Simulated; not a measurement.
# DyH, a composed functional: a self-consistent calculation at fixed positions

Program: an electronic-structure code (development build), plane waves with its own PAW datasets. The cell is a known structure type with other elements put in, at an estimated volume. It was generated, and needn't be a real material.

## Input

Lengths are in Å, energies in eV and positions fractional. Keys for the starting density, mixing and convergence are left out.

```yaml
crystal:
  lattice:
    - [0.0, 2.401626, 2.401626]
    - [2.401626, 0.0, 2.401626]
    - [2.401626, 2.401626, 0.0]
  atoms:
    - { symbol: Dy, position: [0.0, 0.0, 0.0] }
    - { symbol: H, position: [0.5, 0.5, 0.5] }
kpoints:
  mp_grid: { grid: [4, 4, 4], shift: [0, 0, 0] }
magnetization:
  spin_polarized: false
scf:
  occupations: { method: fermi_dirac }
hamiltonian:
  pseudopotentials: { kind: paw }
  xc:
    exchange: pbe
    correlation: pbe
    exx: [{ coeff: 0.365, omega: 0.824 }, { coeff: 0.127 }]
basis:
  ecutwfc: 420
```

## Result

The hybrid ran on the mesh above. Its free energy and density were then corrected to a 6×6×6 mesh, by adding the change that a PBE run showed between the two meshes.

- Free energy: -10615.7884 eV per cell, -5307.8942 eV per atom (its zero depends on the PAW datasets)
- Valence electrons: 21
- Spin: not polarised

Electrons near each atom are the smooth valence density's integral over a sphere (radii in Å: Dy 1.40, H 0.66). The spheres may overlap, only waves up to 11 Å⁻¹ are summed, and the values aren't ionic charges.

| Atom | Electrons |
|---|---|
| Dy 1 | 18.10 |
| H 2 | 0.68 |

Long-wave Fourier components of the smooth valence density, as its integral over the cell times exp(-iG·r), in electrons:

| h k l | d, Å | Re | Im |
|---|---|---|---|
| 0 0 1 | 2.773 | 11.3 | 0.00 |
| 0 1 0 | 2.773 | 11.3 | 0.00 |
| 1 0 0 | 2.773 | 11.4 | 0.00 |
| 1 1 1 | 2.773 | 11.4 | 0.00 |
| 0 1 1 | 2.402 | 11.3 | 0.00 |
| 1 0 1 | 2.402 | 11.2 | 0.00 |
| 1 1 0 | 2.402 | 11.2 | 0.00 |
| 0 1 -1 | 1.698 | 7.32 | 0.00 |
| 1 0 -1 | 1.698 | 7.28 | 0.00 |
| 1 1 2 | 1.698 | 7.28 | 0.00 |
| 1 2 1 | 1.698 | 7.28 | 0.00 |
| 1 -1 0 | 1.698 | 7.28 | 0.00 |
| 2 1 1 | 1.698 | 7.32 | 0.00 |
| 0 1 2 | 1.448 | 4.93 | 0.00 |

A later search on this cell and these settings reached a lower state, so the state above isn't the ground state.
